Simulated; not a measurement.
# TmBe2Rb, PBE: a self-consistent calculation at fixed positions

Program: an electronic-structure code (development build), plane waves with its own PAW datasets. The cell is a known structure type with other elements put in, then strained and with its atoms displaced. It was generated, and needn't be a real material.

## Input

Lengths are in Å, energies in eV and positions fractional. Keys for the starting density, mixing and convergence are left out.

```yaml
crystal:
  lattice:
    - [1.895518, 3.382011, 0.098622]
    - [-1.769794, 3.309424, 0.063899]
    - [-1.745946, 1.256631, 7.058452]
  atoms:
    - { symbol: Tm, position: [0.517653, 0.007136, 0.512169] }
    - { symbol: Be, position: [0.181057, 0.544609, 0.716034] }
    - { symbol: Be, position: [0.821443, 0.437403, 0.340528] }
    - { symbol: Rb, position: [0.962718, 0.927157, 0.029181] }
kpoints:
  mp_grid: { grid: [6, 6, 3], shift: [0.5, 0.0, 0.5] }
magnetization:
  spin_polarized: false
scf:
  occupations: { method: fermi_dirac }
  lower_state_search: "off"
hamiltonian:
  pseudopotentials: { kind: paw }
  xc: pbe
basis:
  ecutwfc: 420
```

## Result

- Free energy: -16358.8216 eV per cell, -4089.7054 eV per atom (its zero depends on the PAW datasets)
- Energy extrapolated to zero smearing: -16358.6288 eV per cell
- Valence electrons: 36
- k-points at the start of the run: 54
- Spin: not polarised

Electrons near each atom are the smooth valence density's integral over a sphere (radii in Å: Tm 1.40, Be 1.31, Rb 1.40). The spheres may overlap, only waves up to 11 Å⁻¹ are summed, and the values aren't ionic charges.

| Atom | Electrons |
|---|---|
| Tm 1 | 21.12 |
| Be 2 | 1.64 |
| Be 3 | 1.79 |
| Rb 4 | 7.56 |

Long-wave Fourier components of the smooth valence density, as its integral over the cell times exp(-iG·r), in electrons:

| h k l | d, Å | Re | Im |
|---|---|---|---|
| 0 0 1 | 7.042 | -14.9 | 0.46 |
| 0 0 2 | 3.521 | 20.5 | -3.94 |
| 1 1 0 | 3.275 | -12.8 | 5.43 |
| 1 0 0 | 3.245 | -11.2 | 2.89 |
| 1 1 1 | 3.231 | 18.8 | -1.43 |
| 0 1 1 | 3.131 | -11.6 | 3.13 |
| 1 0 -1 | 3.085 | 18.8 | 0.99 |
| 0 1 0 | 3.022 | 18.5 | 1.09 |
| 1 0 1 | 2.827 | 19.2 | -2.72 |
| 1 1 -1 | 2.763 | 18.1 | 1.86 |
| 0 1 2 | 2.723 | 18.8 | -2.78 |
| 1 1 2 | 2.685 | -10.1 | 5.46 |
| 1 0 -2 | 2.535 | -11.3 | 1.29 |
| 0 1 -1 | 2.522 | -11.2 | 1.53 |

This state isn't known to be the ground state.
